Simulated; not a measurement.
# C4K2Cu2, a composed functional: a self-consistent calculation at fixed positions

Program: an electronic-structure code (development build), plane waves with its own PAW datasets. The cell is strained, with displaced atoms. It was generated, and needn't be a real material.

## Input

Lengths are in Å, energies in eV and positions fractional. Keys for the starting density, mixing and convergence are left out.

```yaml
crystal:
  lattice:
    - [4.863456, 0.084084, -0.011147]
    - [0.084084, 4.966738, 0.044039]
    - [-0.017272, 0.06824, 7.713471]
  atoms:
    - { symbol: C, position: [0.118102, 0.496529, 0.499459] }
    - { symbol: C, position: [0.497003, 0.120262, 0.994876] }
    - { symbol: C, position: [0.882067, 0.501348, 0.500599] }
    - { symbol: C, position: [0.498355, 0.878141, 0.000939] }
    - { symbol: K, position: [0.998604, 0.002902, 0.250498] }
    - { symbol: K, position: [0.000841, 0.001156, 0.745242] }
    - { symbol: Cu, position: [0.499548, 0.503718, 0.999186] }
    - { symbol: Cu, position: [0.495841, 0.499995, 0.50225] }
kpoints:
  mp_grid: { grid: [4, 4, 3], shift: [0.5, 0.5, 0.0] }
magnetization:
  spin_polarized: false
scf:
  occupations: { method: fermi_dirac }
  lower_state_search: "off"
hamiltonian:
  pseudopotentials: { kind: paw }
  xc: { exchange: r2scan, correlation: pbe }
basis:
  ecutwfc: 500
```

## Result

- Free energy: -17350.5302 eV per cell, -2168.8163 eV per atom (its zero depends on the PAW datasets)
- Energy extrapolated to zero smearing: -17350.5302 eV per cell
- Valence electrons: 72
- k-points at the start of the run: 24
- Spin: not polarised

Electrons near each atom are the smooth valence density's integral over a sphere (radii in Å: C 1.06, K 1.40, Cu 1.40). The spheres may overlap, only waves up to 11 Å⁻¹ are summed, and the values aren't ionic charges.

| Atom | Electrons |
|---|---|
| C 1 | 4.62 |
| C 2 | 4.41 |
| C 3 | 4.59 |
| C 4 | 4.44 |
| K 5 | 7.77 |
| K 6 | 7.78 |
| Cu 7 | 18.85 |
| Cu 8 | 18.94 |

Long-wave Fourier components of the smooth valence density, as its integral over the cell times exp(-iG·r), in electrons:

| h k l | d, Å | Re | Im |
|---|---|---|---|
| 0 0 1 | 7.713 | -0.27 | 0.45 |
| 0 1 0 | 4.964 | -22.2 | 0.20 |
| 1 0 0 | 4.861 | -22.0 | -0.57 |
| 0 1 1 | 4.208 | 10.7 | 0.20 |
| 0 1 -1 | 4.141 | 10.6 | 0.71 |
| 1 0 -1 | 4.122 | -11.1 | 0.69 |
| 1 0 1 | 4.103 | -10.9 | -0.10 |
| 0 0 2 | 3.856 | 31.7 | -0.46 |
| 1 1 0 | 3.534 | 34.4 | -0.14 |
| 1 -1 0 | 3.415 | 34.1 | 0.96 |
| 1 1 1 | 3.224 | -0.08 | -0.52 |
| 1 1 -1 | 3.202 | 0.00 | -0.99 |
| 1 -1 -1 | 3.141 | -0.32 | -0.29 |
| 1 -1 1 | 3.105 | 0.09 | 0.18 |

This state isn't known to be the ground state.
